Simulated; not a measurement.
# TiP2, HSE06: a self-consistent calculation at fixed positions

Program: an electronic-structure code (development build), plane waves with its own PAW datasets. The cell is a known structure type with other elements put in, then strained and with its atoms displaced. It was generated, and needn't be a real material.

## Input

Lengths are in Å, energies in eV and positions fractional. Keys for the starting density, mixing and convergence are left out.

```yaml
crystal:
  lattice:
    - [-0.003527, 2.942208, 2.908482]
    - [2.823785, 0.132282, 2.772673]
    - [2.931552, 2.914165, 0.024515]
  atoms:
    - { symbol: Ti, position: [0.984712, 0.027864, 0.058329], spin: 1.0 }
    - { symbol: P, position: [0.293754, 0.191736, 0.302432] }
    - { symbol: P, position: [0.640241, 0.836432, 0.707703] }
kpoints:
  mp_grid: { grid: [5, 6, 5], shift: [0, 0, 0] }
magnetization:
  spin_polarized: true
scf:
  occupations: { method: gaussian, width: 0.0102 }
hamiltonian:
  pseudopotentials: { kind: paw }
  xc: hse06
basis:
  ecutwfc: 420
```

## Result

- Free energy: -4011.2207 eV per cell, -1337.0736 eV per atom (its zero depends on the PAW datasets)
- Energy extrapolated to zero smearing: -4011.2207 eV per cell
- Valence electrons: 22
- k-points at the start of the run: 76
- Spin: collinear
- Total spin moment of the cell: about 0.0 μB

Electrons near each atom are the smooth valence density's integral over a sphere (radii in Å: Ti 1.40, P 1.39). The spheres may overlap, only waves up to 11 Å⁻¹ are summed, and the values aren't ionic charges. The spin moments are the program's own, from other spheres that don't overlap.

| Atom | Electrons | Spin moment, μB |
|---|---|---|
| Ti 1 | 11.54 | 0.01 |
| P 2 | 4.97 | 0.00 |
| P 3 | 5.09 | 0.00 |

Long-wave Fourier components of the smooth valence density, as its integral over the cell times exp(-iG·r), in electrons:

| h k l | d, Å | Re | Im |
|---|---|---|---|
| 1 0 0 | 3.362 | 5.83 | 0.33 |
| 1 1 1 | 3.355 | 8.57 | -3.34 |
| 0 0 1 | 3.316 | 6.00 | -2.83 |
| 0 1 0 | 3.153 | 9.28 | -1.48 |
| 0 1 1 | 2.876 | 2.85 | -3.32 |
| 1 0 1 | 2.857 | 4.51 | -2.36 |
| 1 1 0 | 2.823 | 3.83 | -0.91 |
| 2 1 1 | 2.068 | 5.20 | -1.48 |
| 1 1 2 | 2.067 | 4.18 | -3.54 |
| 1 0 -1 | 2.057 | 4.95 | 2.28 |
| 1 -1 0 | 1.990 | 4.88 | 1.36 |
| 1 2 1 | 1.975 | 4.66 | -2.87 |
| 0 1 -1 | 1.953 | 5.00 | 0.89 |
| 2 1 2 | 1.762 | 2.92 | -2.56 |

This state isn't known to be the ground state.
